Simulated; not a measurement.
# Hg6Th2, a composed functional: a self-consistent calculation at fixed positions

Program: an electronic-structure code (development build), plane waves with its own PAW datasets. The cell is strained, with displaced atoms. It was generated, and needn't be a real material.

## Input

Lengths are in Å, energies in eV and positions fractional. Keys for the starting density, mixing and convergence are left out.

```yaml
crystal:
  lattice:
    - [6.772301, -0.060406, 0.028205]
    - [-3.438464, 5.897629, -0.022164]
    - [0.020587, -0.006794, 4.92597]
  atoms:
    - { symbol: Hg, position: [0.807835, 0.696157, 0.236474] }
    - { symbol: Hg, position: [0.156301, 0.824837, 0.811711] }
    - { symbol: Hg, position: [0.310175, 0.182146, 0.249243] }
    - { symbol: Hg, position: [0.132116, 0.273778, 0.759221] }
    - { symbol: Hg, position: [0.842654, 0.185155, 0.310325] }
    - { symbol: Hg, position: [0.686778, 0.81481, 0.671155] }
    - { symbol: Th, position: [0.361633, 0.64304, 0.287079] }
    - { symbol: Th, position: [0.631183, 0.279867, 0.735582] }
kpoints:
  mp_grid: { grid: [3, 3, 4], shift: [0.5, 0.0, 0.5] }
magnetization:
  spin_polarized: false
scf:
  occupations: { method: fermi_dirac, width: 0.0668 }
  lower_state_search: "off"
hamiltonian:
  pseudopotentials: { kind: paw }
  xc: { exchange: { pbe: 0.54, rpw86: 0.46 }, correlation: pbe }
basis:
  ecutwfc: 420
```

## Result

- Free energy: -109660.1424 eV per cell, -13707.5178 eV per atom (its zero depends on the PAW datasets)
- Energy extrapolated to zero smearing: -109660.1139 eV per cell
- Valence electrons: 144
- k-points at the start of the run: 18
- Spin: not polarised

Electrons near each atom are the smooth valence density's integral over a sphere (radii in Å: Hg 1.40, Th 1.40). The spheres may overlap, only waves up to 11 Å⁻¹ are summed, and the values aren't ionic charges.

| Atom | Electrons |
|---|---|
| Hg 1 | 18.78 |
| Hg 2 | 18.65 |
| Hg 3 | 18.75 |
| Hg 4 | 18.70 |
| Hg 5 | 18.79 |
| Hg 6 | 18.88 |
| Th 7 | 8.59 |
| Th 8 | 8.52 |

Long-wave Fourier components of the smooth valence density, as the integral over the cell of the density times exp(-iG·r), in electrons:

| h k l | d, Å | Re | Im |
|---|---|---|---|
| 1 -1 0 | 5.910 | 23.6 | 3.21 |
| 0 1 0 | 5.867 | 13.6 | -2.86 |
| 1 0 0 | 5.820 | 12.6 | 3.09 |
| 0 0 1 | 4.926 | -7.75 | -1.83 |
| 1 -1 1 | 3.800 | -10.2 | -20.2 |
| 0 1 -1 | 3.777 | 9.92 | -1.55 |
| 1 0 1 | 3.771 | 18.5 | -9.55 |
| 1 -1 -1 | 3.768 | 5.26 | -10.8 |
| 0 1 1 | 3.768 | -13.9 | 8.11 |
| 1 0 -1 | 3.749 | -8.50 | -19.3 |
| 1 -2 0 | 3.413 | -16.8 | -6.39 |
| 2 -1 0 | 3.386 | -18.5 | 4.34 |
| 1 1 0 | 3.361 | -16.7 | -6.24 |
| 2 -2 0 | 2.955 | -17.1 | 1.21 |

This state isn't known to be the ground state.
